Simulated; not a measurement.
# V2F4, LDA +U: a self-consistent calculation at fixed positions

Program: an electronic-structure code (development build), plane waves with its own PAW datasets. The cell is a known structure type with other elements put in, at an estimated volume. It was generated, and needn't be a real material.

## Input

Lengths are in Å, energies in eV and positions fractional. Keys for the starting density, mixing and convergence are left out.

```yaml
crystal:
  lattice:
    - [4.9333603, 0.0, 0.0]
    - [0.0, 4.9333603, 0.0]
    - [0.0, 0.0, 3.24295267]
  atoms:
    - { symbol: V, position: [0.0, 0.0, 0.0], spin: 3.0 }
    - { symbol: V, position: [0.5, 0.5, 0.5], spin: 3.0 }
    - { symbol: F, position: [0.304, 0.304, 0.0] }
    - { symbol: F, position: [0.696, 0.696, 0.0] }
    - { symbol: F, position: [0.804, 0.196, 0.5] }
    - { symbol: F, position: [0.196, 0.804, 0.5] }
kpoints:
  mp_grid: { grid: [4, 4, 6], shift: [0.5, 0.5, 0.0] }
magnetization:
  spin_polarized: true
scf:
  occupations: { method: fermi_dirac, width: 0.0245 }
hamiltonian:
  pseudopotentials: { kind: paw }
  xc: lda
  hubbard:
    projectors: all-electron-ortho-atomic
    sites: [{ species: V, l: d, u_eff: 2.45 }]
basis:
  ecutwfc: 420
```

## Result

- Free energy: -8896.9018 eV per cell, -1482.8170 eV per atom (its zero depends on the PAW datasets)
- Energy extrapolated to zero smearing: -8896.9018 eV per cell
- Valence electrons: 54
- k-points at the start of the run: 12
- Spin: collinear
- Total spin moment of the cell: about 6.0 μB

Electrons near each atom are the smooth valence density's integral over a sphere (radii in Å: V 1.40, F 0.96). The spheres may overlap, only waves up to 11 Å⁻¹ are summed, and the values aren't ionic charges. The spin moments are the program's own, from other spheres that don't overlap.

| Atom | Electrons | Spin moment, μB |
|---|---|---|
| V 1 | 12.09 | 2.29 |
| V 2 | 12.09 | 2.29 |
| F 3 | 6.71 | 0.02 |
| F 4 | 6.71 | 0.02 |
| F 5 | 6.71 | 0.02 |
| F 6 | 6.71 | 0.02 |

Long-wave Fourier components of the smooth valence density, as its integral over the cell times exp(-iG·r), in electrons:

| h k l | d, Å | Re | Im |
|---|---|---|---|
| 1 1 0 | 3.488 | 20.8 | 0.00 |
| 1 -1 0 | 3.488 | 20.8 | 0.00 |
| 0 1 1 | 2.710 | 8.70 | 0.00 |
| 0 1 -1 | 2.710 | 8.70 | 0.00 |
| 1 0 1 | 2.710 | 8.70 | 0.00 |
| 1 0 -1 | 2.710 | 8.70 | 0.00 |
| 0 2 0 | 2.467 | -0.52 | 0.00 |
| 2 0 0 | 2.467 | -0.52 | 0.00 |
| 1 1 1 | 2.375 | -16.6 | 0.00 |
| 1 1 -1 | 2.375 | -16.6 | 0.00 |
| 1 -1 1 | 2.375 | 16.6 | 0.00 |
| 1 -1 -1 | 2.375 | 16.6 | 0.00 |
| 1 2 0 | 2.206 | 10.4 | 0.00 |
| 1 -2 0 | 2.206 | -10.4 | 0.00 |

This state isn't known to be the ground state.
